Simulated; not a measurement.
# Bi6P2Au2YbMg2, a composed functional: a self-consistent calculation at fixed positions

Program: an electronic-structure code (development build), plane waves with its own PAW datasets. The cell is a stack of two films. It was generated, and needn't be a real material.

## Input

Lengths are in Å, energies in eV and positions fractional. Keys for the starting density, mixing and convergence are left out.

```yaml
crystal:
  lattice:
    - [8.540094, 0.064972, 0.138529]
    - [-0.034925, -4.770663, 0.070295]
    - [0.150175, -0.141769, 9.177017]
  atoms:
    - { symbol: Bi, position: [0.976849, 0.094206, 0.387172] }
    - { symbol: Bi, position: [0.361028, 0.515556, 0.126321] }
    - { symbol: P, position: [0.914447, 0.582915, 0.093535] }
    - { symbol: P, position: [0.415479, 0.053836, 0.386774] }
    - { symbol: Bi, position: [0.674657, 0.971871, 0.104759] }
    - { symbol: Bi, position: [0.69252, 0.430861, 0.369581] }
    - { symbol: Au, position: [0.201745, 0.935097, 0.120221] }
    - { symbol: Au, position: [0.143313, 0.523823, 0.397951] }
    - { symbol: Yb, position: [0.818584, 0.54296, 0.6175] }
    - { symbol: Bi, position: [0.52621, 0.53452, 0.904149] }
    - { symbol: Bi, position: [0.054456, 0.10994, 0.734416] }
    - { symbol: Mg, position: [0.180348, 0.584699, 0.856509] }
    - { symbol: Mg, position: [0.436598, 0.031207, 0.760175] }
kpoints:
  mp_grid: { grid: [2, 4, 2], shift: [0.5, 0.0, 0.0] }
magnetization:
  spin_polarized: false
scf:
  occupations: { method: fermi_dirac }
  lower_state_search: standard
hamiltonian:
  pseudopotentials: { kind: paw }
  xc: { exchange: r2scan, correlation: pbe }
basis:
  ecutwfc: 500
```

## Result

- Free energy: -119945.8804 eV per cell, -9226.6062 eV per atom (its zero depends on the PAW datasets)
- Energy extrapolated to zero smearing: -119945.7664 eV per cell
- Valence electrons: 182
- k-points at the start of the run: 8
- Spin: not polarised

Electrons near each atom are the smooth valence density's integral over a sphere (radii in Å: Bi 1.40, P 1.39, Au 1.40, Yb 1.40, Mg 1.40). The spheres may overlap, only waves up to 11 Å⁻¹ are summed, and the values aren't ionic charges.

| Atom | Electrons |
|---|---|
| Bi 1 | 12.93 |
| Bi 2 | 13.17 |
| P 3 | 4.11 |
| P 4 | 4.00 |
| Bi 5 | 12.69 |
| Bi 6 | 12.92 |
| Au 7 | 17.91 |
| Au 8 | 17.87 |
| Yb 9 | 22.10 |
| Bi 10 | 13.22 |
| Bi 11 | 12.93 |
| Mg 12 | 8.87 |
| Mg 13 | 8.75 |

Long-wave Fourier components of the smooth valence density, as its integral over the cell times exp(-iG·r), in electrons:

| h k l | d, Å | Re | Im |
|---|---|---|---|
| 0 0 1 | 9.170 | -0.64 | -12.2 |
| 1 0 0 | 8.536 | 14.3 | -8.54 |
| 1 0 1 | 6.353 | -41.9 | -22.1 |
| 1 0 -1 | 6.148 | -22.5 | -23.4 |
| 0 1 0 | 4.769 | -22.7 | 4.20 |
| 0 0 2 | 4.585 | -4.42 | -2.42 |
| 0 1 1 | 4.285 | 19.4 | 9.20 |
| 2 0 0 | 4.268 | -12.1 | -15.4 |
| 1 -1 0 | 4.191 | -1.78 | -9.07 |
| 0 1 -1 | 4.179 | 17.9 | 21.5 |
| 1 1 0 | 4.136 | 10.0 | -16.5 |
| 1 0 2 | 4.096 | 10.1 | 8.77 |
| 1 0 -2 | 3.985 | -13.7 | 8.52 |
| 2 0 1 | 3.919 | -14.5 | 11.2 |

This state isn't known to be the ground state.
